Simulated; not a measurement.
# Sc2Ce2Si2, PBE: a self-consistent calculation at fixed positions

Program: an electronic-structure code (development build), plane waves with its own PAW datasets. The cell is strained, with displaced atoms. It was generated, and needn't be a real material.

## Input

Lengths are in Å, energies in eV and positions fractional. Keys for the starting density, mixing and convergence are left out.

```yaml
crystal:
  lattice:
    - [-0.127233, 4.27269, -0.018255]
    - [4.388588, -0.127233, -0.062343]
    - [2.245202, 2.106263, -7.759748]
  atoms:
    - { symbol: Sc, position: [0.51869, 0.002721, 0.996632] }
    - { symbol: Sc, position: [0.992715, 0.485295, 0.995921] }
    - { symbol: Ce, position: [0.316188, 0.318511, 0.336128] }
    - { symbol: Ce, position: [0.650439, 0.684571, 0.65445] }
    - { symbol: Si, position: [0.135694, 0.118976, 0.755131] }
    - { symbol: Si, position: [0.884103, 0.873154, 0.235527] }
kpoints:
  mp_grid: { grid: [5, 4, 3], shift: [0.0, 0.5, 0.5] }
magnetization:
  spin_polarized: true
scf:
  occupations: { method: fermi_dirac }
hamiltonian:
  pseudopotentials: { kind: paw }
  xc: pbe
basis:
  ecutwfc: 420
```

## Result

- Free energy: -18697.6012 eV per cell, -3116.2669 eV per atom (its zero depends on the PAW datasets)
- Energy extrapolated to zero smearing: -18697.3275 eV per cell
- Valence electrons: 54
- k-points at the start of the run: 30
- Spin: collinear
- Total spin moment of the cell: about 2.6 μB

Electrons near each atom are the smooth valence density's integral over a sphere (radii in Å: Sc 1.40, Ce 1.40, Si 1.40). The spheres may overlap, only waves up to 11 Å⁻¹ are summed, and the values aren't ionic charges. The spin moments are the program's own, from other spheres that don't overlap.

| Atom | Electrons | Spin moment, μB |
|---|---|---|
| Sc 1 | 9.64 | 0.11 |
| Sc 2 | 9.63 | 0.12 |
| Ce 3 | 9.32 | 0.84 |
| Ce 4 | 9.32 | 0.82 |
| Si 5 | 3.34 | -0.02 |
| Si 6 | 3.34 | -0.02 |

Long-wave Fourier components of the smooth valence density, as its integral over the cell times exp(-iG·r), in electrons:

| h k l | d, Å | Re | Im |
|---|---|---|---|
| 0 0 1 | 7.717 | 9.30 | 0.15 |
| 0 1 1 | 4.248 | -4.52 | -0.90 |
| 0 1 0 | 4.183 | -2.64 | -0.75 |
| 1 0 1 | 4.123 | -3.16 | 0.35 |
| 1 0 0 | 4.102 | -3.88 | 0.37 |
| 0 0 2 | 3.858 | 5.89 | 0.16 |
| 0 1 2 | 3.385 | 9.04 | -0.45 |
| 1 0 2 | 3.300 | 8.58 | 2.92 |
| 0 1 -1 | 3.288 | 8.50 | -1.12 |
| 1 0 -1 | 3.268 | 8.53 | 2.05 |
| 1 -1 0 | 3.151 | -0.74 | 1.85 |
| 1 1 1 | 2.971 | -1.38 | 0.76 |
| 1 -1 -1 | 2.932 | -16.1 | 0.89 |
| 1 -1 1 | 2.903 | -17.3 | -0.13 |

This state isn't known to be the ground state. An open f shell has many self-consistent states, and a run often ends in a higher one.
